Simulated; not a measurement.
# Cd2Se4F10, PBEsol: a self-consistent calculation at fixed positions

Program: an electronic-structure code (development build), plane waves with its own PAW datasets. The cell is a known structure type with other elements put in, at an estimated volume. It was generated, and needn't be a real material.

## Input

Lengths are in Å, energies in eV and positions fractional. Keys for the starting density, mixing and convergence are left out.

```yaml
crystal:
  lattice:
    - [4.117587, 5.808445, 0.0]
    - [4.117587, -5.808445, 0.0]
    - [3.031137, 0.0, -5.383796]
  atoms:
    - { symbol: Cd, position: [0.58867, 0.41133, 0.75] }
    - { symbol: Cd, position: [0.41133, 0.58867, 0.25] }
    - { symbol: Se, position: [0.28494, 0.00388, 0.38141] }
    - { symbol: Se, position: [0.99612, 0.71506, 0.11859] }
    - { symbol: Se, position: [0.71506, 0.99612, 0.61859] }
    - { symbol: Se, position: [0.00388, 0.28494, 0.88141] }
    - { symbol: F, position: [0.4752, 0.9204, 0.2771] }
    - { symbol: F, position: [0.0796, 0.5248, 0.2229] }
    - { symbol: F, position: [0.5248, 0.0796, 0.7229] }
    - { symbol: F, position: [0.9204, 0.4752, 0.7771] }
    - { symbol: F, position: [0.4043, 0.2749, 0.1825] }
    - { symbol: F, position: [0.7251, 0.5957, 0.3175] }
    - { symbol: F, position: [0.5957, 0.7251, 0.8175] }
    - { symbol: F, position: [0.2749, 0.4043, 0.6825] }
    - { symbol: F, position: [0.0865, 0.9135, 0.25] }
    - { symbol: F, position: [0.9135, 0.0865, 0.75] }
kpoints:
  mp_grid: { grid: [3, 3, 4], shift: [0.5, 0.5, 0.5] }
magnetization:
  spin_polarized: false
scf:
  occupations: { method: fermi_dirac }
  lower_state_search: "off"
hamiltonian:
  pseudopotentials: { kind: paw }
  xc: pbesol
basis:
  ecutwfc: 420
```

## Result

- Free energy: -46044.1669 eV per cell, -2877.7604 eV per atom (its zero depends on the PAW datasets)
- Energy extrapolated to zero smearing: -46044.0187 eV per cell
- Valence electrons: 174
- k-points at the start of the run: 12
- Spin: not polarised

Electrons near each atom are the smooth valence density's integral over a sphere (radii in Å: Cd 1.40, Se 1.40, F 0.96). The spheres may overlap, only waves up to 11 Å⁻¹ are summed, and the values aren't ionic charges.

| Atom | Electrons |
|---|---|
| Cd 1 | 18.72 |
| Cd 2 | 18.72 |
| Se 3 | 16.47 |
| Se 4 | 16.47 |
| Se 5 | 16.47 |
| Se 6 | 16.47 |
| F 7 | 6.78 |
| F 8 | 6.78 |
| F 9 | 6.78 |
| F 10 | 6.78 |
| F 11 | 6.78 |
| F 12 | 6.78 |
| F 13 | 6.78 |
| F 14 | 6.78 |
| F 15 | 6.80 |
| F 16 | 6.80 |

Long-wave Fourier components of the smooth valence density, as its integral over the cell times exp(-iG·r), in electrons:

| h k l | d, Å | Re | Im |
|---|---|---|---|
| 0 1 0 | 6.105 | -11.2 | 0.00 |
| 1 0 0 | 6.105 | -11.2 | 0.00 |
| 1 -1 0 | 5.808 | 4.15 | 0.00 |
| 0 1 1 | 5.275 | 20.4 | 0.00 |
| 1 0 1 | 5.275 | -20.4 | 0.00 |
| 1 -1 1 | 3.949 | -22.9 | 0.00 |
| 1 -1 -1 | 3.949 | 22.9 | 0.00 |
| 1 1 0 | 3.588 | 1.81 | 0.00 |
| 1 -2 0 | 3.408 | -23.5 | 0.00 |
| 2 -1 0 | 3.408 | -23.5 | 0.00 |
| 0 1 -1 | 3.396 | -59.9 | 0.00 |
| 1 0 -1 | 3.396 | 59.9 | 0.00 |
| 0 2 1 | 3.314 | -60.5 | 0.00 |
| 2 0 1 | 3.314 | 60.5 | 0.00 |

This state isn't known to be the ground state.
